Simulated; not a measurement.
# TlRbN3O6, r2SCAN: a self-consistent calculation at fixed positions

Program: an electronic-structure code (development build), plane waves with its own PAW datasets. The cell is a known structure type with other elements put in, then strained and with its atoms displaced. It was generated, and needn't be a real material.

## Input

Lengths are in Å, energies in eV and positions fractional. Keys for the starting density, mixing and convergence are left out.

```yaml
crystal:
  lattice:
    - [5.560011, -0.005199, -0.016093]
    - [-0.005199, 5.539266, 0.024914]
    - [-0.016093, 0.024914, 5.539105]
  atoms:
    - { symbol: Tl, position: [0.998961, 0.00266, 0.000711] }
    - { symbol: Rb, position: [0.495688, 0.506639, 0.498792] }
    - { symbol: "N", position: [0.99573, 0.501799, 0.496412] }
    - { symbol: "N", position: [0.504874, 0.003483, 0.498816] }
    - { symbol: "N", position: [0.492388, 0.496251, 0.006579] }
    - { symbol: O, position: [0.005947, 0.233756, 0.497144] }
    - { symbol: O, position: [0.999613, 0.761976, 0.499846] }
    - { symbol: O, position: [0.498731, 0.002514, 0.240665] }
    - { symbol: O, position: [0.503164, 0.000628, 0.758134] }
    - { symbol: O, position: [0.242276, 0.507781, 0.002214] }
    - { symbol: O, position: [0.759416, 0.501366, 0.997914] }
kpoints:
  mp_grid: { grid: [3, 3, 3], shift: [0.5, 0.0, 0.5] }
magnetization:
  spin_polarized: false
scf:
  occupations: { method: gaussian, width: 0.0965 }
  lower_state_search: "off"
hamiltonian:
  pseudopotentials: { kind: paw }
  xc: r2scan
basis:
  ecutwfc: 500
```

## Result

- Free energy: -19277.3807 eV per cell, -1752.4892 eV per atom (its zero depends on the PAW datasets)
- Energy extrapolated to zero smearing: -19277.3386 eV per cell
- Valence electrons: 73
- k-points at the start of the run: 14
- Spin: not polarised

Electrons near each atom are the smooth valence density's integral over a sphere (radii in Å: Tl 1.40, Rb 1.40, N 1.02, O 0.95). The spheres may overlap, only waves up to 11 Å⁻¹ are summed, and the values aren't ionic charges.

| Atom | Electrons |
|---|---|
| Tl 1 | 11.07 |
| Rb 2 | 7.53 |
| N 3 | 4.86 |
| N 4 | 4.96 |
| N 5 | 4.97 |
| O 6 | 5.45 |
| O 7 | 5.50 |
| O 8 | 5.51 |
| O 9 | 5.50 |
| O 10 | 5.57 |
| O 11 | 5.45 |

Long-wave Fourier components of the smooth valence density, as its integral over the cell times exp(-iG·r), in electrons:

| h k l | d, Å | Re | Im |
|---|---|---|---|
| 1 0 0 | 5.560 | -0.11 | -0.15 |
| 0 1 0 | 5.539 | 0.22 | 0.14 |
| 0 0 1 | 5.539 | -0.20 | -0.52 |
| 1 0 -1 | 3.935 | 0.84 | -0.06 |
| 0 1 1 | 3.934 | 0.10 | 0.08 |
| 1 -1 0 | 3.928 | 0.94 | 0.39 |
| 1 1 0 | 3.921 | 0.94 | 0.39 |
| 1 0 1 | 3.913 | 0.25 | 0.01 |
| 0 1 -1 | 3.899 | 0.37 | -0.40 |
| 1 -1 -1 | 3.220 | 10.6 | 0.14 |
| 1 1 1 | 3.203 | 11.2 | 0.01 |
| 1 1 -1 | 3.197 | 11.2 | 0.30 |
| 1 -1 1 | 3.188 | 10.5 | -0.15 |
| 2 0 0 | 2.780 | 26.7 | 0.24 |

This state isn't known to be the ground state.
